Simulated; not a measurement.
# Te4Rb3KNa4, PBE: a self-consistent calculation at fixed positions

Program: an electronic-structure code (development build), plane waves with its own PAW datasets. The cell is a crystal's, with a point defect. It was generated, and needn't be a real material.

## Input

Lengths are in Å, energies in eV and positions fractional. Keys for the starting density, mixing and convergence are left out.

```yaml
crystal:
  lattice:
    - [8.445162, -0.07339, -0.175565]
    - [-0.044218, 5.209535, 0.088995]
    - [-0.190894, 0.160603, 9.404708]
  atoms:
    - { symbol: Te, position: [0.290175, 0.27045, 0.917177] }
    - { symbol: Te, position: [0.239778, 0.742755, 0.394026] }
    - { symbol: Te, position: [0.766095, 0.264217, 0.599285] }
    - { symbol: Te, position: [0.709517, 0.812735, 0.112742] }
    - { symbol: Rb, position: [0.070051, 0.209292, 0.193878] }
    - { symbol: Rb, position: [0.486231, 0.711579, 0.680506] }
    - { symbol: K, position: [0.540749, 0.258737, 0.334585] }
    - { symbol: Rb, position: [0.953798, 0.727276, 0.81549] }
    - { symbol: Na, position: [0.11833, 0.231604, 0.541101] }
    - { symbol: Na, position: [0.381008, 0.769866, 0.119539] }
    - { symbol: Na, position: [0.65943, 0.226251, 0.925018] }
    - { symbol: Na, position: [0.825057, 0.741165, 0.442441] }
kpoints:
  mp_grid: { grid: [2, 4, 2], shift: [0.5, 0.0, 0.5] }
magnetization:
  spin_polarized: false
scf:
  occupations: { method: fermi_dirac, width: 0.0438 }
  lower_state_search: "off"
hamiltonian:
  pseudopotentials: { kind: paw }
  xc: pbe
basis:
  ecutwfc: 420
```

## Result

- Free energy: -45215.8260 eV per cell, -3767.9855 eV per atom (its zero depends on the PAW datasets)
- Energy extrapolated to zero smearing: -45215.8260 eV per cell
- Valence electrons: 136
- k-points at the start of the run: 8
- Spin: not polarised

Electrons near each atom are the smooth valence density's integral over a sphere (radii in Å: Te 1.40, Rb 1.40, K 1.40, Na 1.40). The spheres may overlap, only waves up to 11 Å⁻¹ are summed, and the values aren't ionic charges.

| Atom | Electrons |
|---|---|
| Te 1 | 14.15 |
| Te 2 | 14.21 |
| Te 3 | 14.24 |
| Te 4 | 14.21 |
| Rb 5 | 7.50 |
| Rb 6 | 7.49 |
| K 7 | 7.87 |
| Rb 8 | 7.47 |
| Na 9 | 8.25 |
| Na 10 | 8.36 |
| Na 11 | 8.31 |
| Na 12 | 8.27 |

Long-wave Fourier components of the smooth valence density, as its integral over the cell times exp(-iG·r), in electrons:

| h k l | d, Å | Re | Im |
|---|---|---|---|
| 0 0 1 | 9.395 | -3.42 | -5.62 |
| 1 0 0 | 8.439 | -6.77 | 3.31 |
| 1 0 -1 | 6.409 | -6.77 | -5.28 |
| 1 0 1 | 6.155 | -20.0 | 0.92 |
| 0 1 0 | 5.207 | 3.00 | -1.28 |
| 0 0 2 | 4.697 | 16.6 | 0.15 |
| 0 1 1 | 4.620 | 25.9 | -8.83 |
| 0 1 -1 | 4.490 | -13.9 | 5.80 |
| 1 -1 0 | 4.463 | 1.28 | 7.03 |
| 1 1 0 | 4.400 | -0.21 | 1.26 |
| 2 0 0 | 4.220 | -31.4 | -3.31 |
| 1 0 -2 | 4.177 | -21.1 | -0.39 |
| 1 -1 -1 | 4.113 | 10.9 | 4.58 |
| 1 0 2 | 4.035 | 24.6 | 2.44 |

This state isn't known to be the ground state.
